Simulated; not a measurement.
# CoTaBa2O6, PBE: a self-consistent calculation at fixed positions

Program: an electronic-structure code (development build), plane waves with its own PAW datasets. The cell is a known structure type with other elements put in, at an estimated volume. It was generated, and needn't be a real material.

## Input

Lengths are in Å, energies in eV and positions fractional. Keys for the starting density, mixing and convergence are left out.

```yaml
crystal:
  lattice:
    - [0.0, 3.96407683, 3.96407683]
    - [3.96407683, 0.0, 3.96407683]
    - [3.96407683, 3.96407683, 0.0]
  atoms:
    - { symbol: Co, position: [0.0, 0.0, 0.0], spin: 4.0 }
    - { symbol: Ta, position: [0.5, 0.5, 0.5] }
    - { symbol: Ba, position: [0.25, 0.25, 0.25] }
    - { symbol: Ba, position: [0.75, 0.75, 0.75] }
    - { symbol: O, position: [0.751004217, 0.248995783, 0.248995783] }
    - { symbol: O, position: [0.248995783, 0.751004217, 0.751004217] }
    - { symbol: O, position: [0.248995783, 0.751004217, 0.248995783] }
    - { symbol: O, position: [0.751004217, 0.248995783, 0.751004217] }
    - { symbol: O, position: [0.248995783, 0.248995783, 0.751004217] }
    - { symbol: O, position: [0.751004217, 0.751004217, 0.248995783] }
kpoints:
  mp_grid: { grid: [4, 4, 4], shift: [0.0, 0.0, 0.0] }
magnetization:
  spin_polarized: true
scf:
  occupations: { method: fermi_dirac, width: 0.0634 }
hamiltonian:
  pseudopotentials: { kind: paw }
  xc: pbe
basis:
  ecutwfc: 420
```

## Result

- Free energy: -30371.7333 eV per cell, -3037.1733 eV per atom (its zero depends on the PAW datasets)
- Energy extrapolated to zero smearing: -30371.7323 eV per cell
- Valence electrons: 86
- k-points at the start of the run: 8
- Spin: collinear, with every site's spin moment under 0.01 μB

Electrons near each atom are the smooth valence density's integral over a sphere (radii in Å: Co 1.39, Ta 1.40, Ba 1.40, O 0.95). The spheres may overlap, only waves up to 11 Å⁻¹ are summed, and the values aren't ionic charges.

| Atom | Electrons |
|---|---|
| Co 1 | 17.24 |
| Ta 2 | 11.95 |
| Ba 3 | 7.47 |
| Ba 4 | 7.47 |
| O 5 | 5.73 |
| O 6 | 5.73 |
| O 7 | 5.73 |
| O 8 | 5.73 |
| O 9 | 5.73 |
| O 10 | 5.73 |

Long-wave Fourier components of the smooth valence density, as its integral over the cell times exp(-iG·r), in electrons:

| h k l | d, Å | Re | Im |
|---|---|---|---|
| 0 0 1 | 4.577 | 5.55 | 0.00 |
| 0 1 0 | 4.577 | 5.55 | 0.00 |
| 1 0 0 | 4.577 | 5.55 | 0.00 |
| 1 1 1 | 4.577 | 5.55 | 0.00 |
| 0 1 1 | 3.964 | 22.1 | 0.00 |
| 1 0 1 | 3.964 | 22.1 | 0.00 |
| 1 1 0 | 3.964 | 22.1 | 0.00 |
| 0 1 -1 | 2.803 | 15.3 | 0.00 |
| 1 0 -1 | 2.803 | 15.3 | 0.00 |
| 1 1 2 | 2.803 | 15.3 | 0.00 |
| 1 2 1 | 2.803 | 15.3 | 0.00 |
| 1 -1 0 | 2.803 | 15.3 | 0.00 |
| 2 1 1 | 2.803 | 15.3 | 0.00 |
| 0 1 2 | 2.390 | 6.12 | 0.00 |

This state isn't known to be the ground state.
